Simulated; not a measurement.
# Er2CsTlIn6Zn2, r2SCAN: a self-consistent calculation at fixed positions

Program: an electronic-structure code (development build), plane waves with its own PAW datasets. The cell is a crystal's, with a point defect. It was generated, and needn't be a real material.

## Input

Lengths are in Å, energies in eV and positions fractional. Keys for the starting density, mixing and convergence are left out.

```yaml
crystal:
  lattice:
    - [4.012616, 0.069215, 0.062103]
    - [1.873345, -7.870479, 0.057669]
    - [-0.163794, 0.036544, -10.57525]
  atoms:
    - { symbol: Er, position: [0.001433, 0.99814, 0.997527] }
    - { symbol: Er, position: [0.000826, 0.000537, 0.503941] }
    - { symbol: Cs, position: [0.739908, 0.522648, 0.753934] }
    - { symbol: Tl, position: [0.260389, 0.480321, 0.256674] }
    - { symbol: In, position: [0.384631, 0.234627, 0.938832] }
    - { symbol: In, position: [0.6205, 0.763684, 0.448105] }
    - { symbol: In, position: [0.629006, 0.759008, 0.055677] }
    - { symbol: In, position: [0.382796, 0.237632, 0.554729] }
    - { symbol: In, position: [0.051873, 0.890597, 0.750797] }
    - { symbol: In, position: [0.952788, 0.110637, 0.249288] }
    - { symbol: Zn, position: [0.452899, 0.087989, 0.752682] }
    - { symbol: Zn, position: [0.546318, 0.915265, 0.247145] }
kpoints:
  mp_grid: { grid: [5, 3, 2], shift: [0.5, 0.0, 0.0] }
magnetization:
  spin_polarized: false
scf:
  occupations: { method: gaussian, width: 0.018 }
  lower_state_search: standard
hamiltonian:
  pseudopotentials: { kind: paw }
  xc: r2scan
basis:
  ecutwfc: 500
```

## Result

- Free energy: -81654.1945 eV per cell, -6804.5162 eV per atom (its zero depends on the PAW datasets)
- Energy extrapolated to zero smearing: -81654.1912 eV per cell
- Valence electrons: 168
- k-points at the start of the run: 16
- Spin: not polarised

Electrons near each atom are the smooth valence density's integral over a sphere (radii in Å: Er 1.40, Cs 1.40, Tl 1.40, In 1.40, Zn 1.40). The spheres may overlap, only waves up to 11 Å⁻¹ are summed, and the values aren't ionic charges.

| Atom | Electrons |
|---|---|
| Er 1 | 20.28 |
| Er 2 | 20.29 |
| Cs 3 | 6.72 |
| Tl 4 | 11.16 |
| In 5 | 11.66 |
| In 6 | 11.58 |
| In 7 | 11.59 |
| In 8 | 11.61 |
| In 9 | 11.71 |
| In 10 | 11.63 |
| Zn 11 | 11.74 |
| Zn 12 | 11.62 |

Long-wave Fourier components of the smooth valence density, as its integral over the cell times exp(-iG·r), in electrons:

| h k l | d, Å | Re | Im |
|---|---|---|---|
| 0 0 1 | 10.571 | -0.06 | -2.69 |
| 0 1 0 | 7.901 | 63.2 | -0.45 |
| 0 1 -1 | 6.352 | -9.44 | -4.72 |
| 0 1 1 | 6.306 | 10.6 | 5.71 |
| 0 0 2 | 5.286 | 11.4 | 1.06 |
| 0 1 -2 | 4.409 | 18.6 | 2.54 |
| 0 1 2 | 4.378 | 21.0 | 0.46 |
| 0 2 0 | 3.951 | 22.5 | 0.41 |
| 1 0 0 | 3.918 | 5.27 | -4.02 |
| 1 1 0 | 3.855 | 3.91 | 4.43 |
| 0 2 -1 | 3.710 | -4.23 | 3.74 |
| 1 0 -1 | 3.709 | -6.43 | 0.47 |
| 0 2 1 | 3.692 | 4.44 | -4.51 |
| 1 1 -1 | 3.659 | 6.50 | -1.00 |

This state isn't known to be the ground state.
